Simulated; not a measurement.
# Ni2Si2Er, r2SCAN: a self-consistent calculation at fixed positions

Program: an electronic-structure code (development build), plane waves with its own PAW datasets. The cell is a crystal's, with a point defect. It was generated, and needn't be a real material.

## Input

Lengths are in Å, energies in eV and positions fractional. Keys for the starting density, mixing and convergence are left out.

```yaml
crystal:
  lattice:
    - [-0.011177, 3.94431, 0.003187]
    - [3.868724, -0.011177, 0.055937]
    - [1.860602, 1.962683, -4.907788]
  atoms:
    - { symbol: Ni, position: [0.396059, 0.352055, 0.209267] }
    - { symbol: Si, position: [0.61836, 0.625292, 0.763708] }
    - { symbol: Ni, position: [0.797569, 0.286899, 0.440197] }
    - { symbol: Si, position: [0.212089, 0.712998, 0.517013] }
    - { symbol: Er, position: [0.023414, 0.972858, 0.978721] }
kpoints:
  mp_grid: { grid: [5, 5, 4], shift: [0.5, 0.0, 0.0] }
magnetization:
  spin_polarized: false
scf:
  occupations: { method: gaussian, width: 0.1483 }
  lower_state_search: standard
hamiltonian:
  pseudopotentials: { kind: paw }
  xc: r2scan
basis:
  ecutwfc: 500
```

## Result

- Free energy: -25067.2781 eV per cell, -5013.4556 eV per atom (its zero depends on the PAW datasets)
- Energy extrapolated to zero smearing: -25067.1745 eV per cell
- Valence electrons: 66
- k-points at the start of the run: 51
- Spin: not polarised

Electrons near each atom are the smooth valence density's integral over a sphere (radii in Å: Ni 1.38, Si 1.40, Er 1.40). The spheres may overlap, only waves up to 11 Å⁻¹ are summed, and the values aren't ionic charges.

| Atom | Electrons |
|---|---|
| Ni 1 | 18.07 |
| Si 2 | 3.86 |
| Ni 3 | 17.86 |
| Si 4 | 3.65 |
| Er 5 | 20.06 |

Long-wave Fourier components of the smooth valence density, as its integral over the cell times exp(-iG·r), in electrons:

| h k l | d, Å | Re | Im |
|---|---|---|---|
| 0 0 1 | 4.936 | 5.10 | -16.3 |
| 1 0 0 | 3.665 | 7.84 | 2.28 |
| 1 0 1 | 3.661 | 4.19 | -5.37 |
| 0 1 0 | 3.636 | 2.11 | -20.7 |
| 0 1 1 | 3.567 | -1.52 | 22.3 |
| 1 -1 0 | 2.769 | 12.5 | -7.00 |
| 1 1 1 | 2.754 | 13.2 | 7.30 |
| 0 1 -1 | 2.542 | 28.3 | 0.85 |
| 1 0 -1 | 2.529 | 9.48 | -23.8 |
| 1 0 2 | 2.525 | 12.5 | 23.1 |
| 0 1 2 | 2.472 | 19.3 | 6.91 |
| 0 0 2 | 2.468 | 10.4 | 5.60 |
| 1 -1 1 | 2.435 | 24.0 | -10.3 |
| 1 1 0 | 2.427 | 23.1 | 5.99 |

This state isn't known to be the ground state.
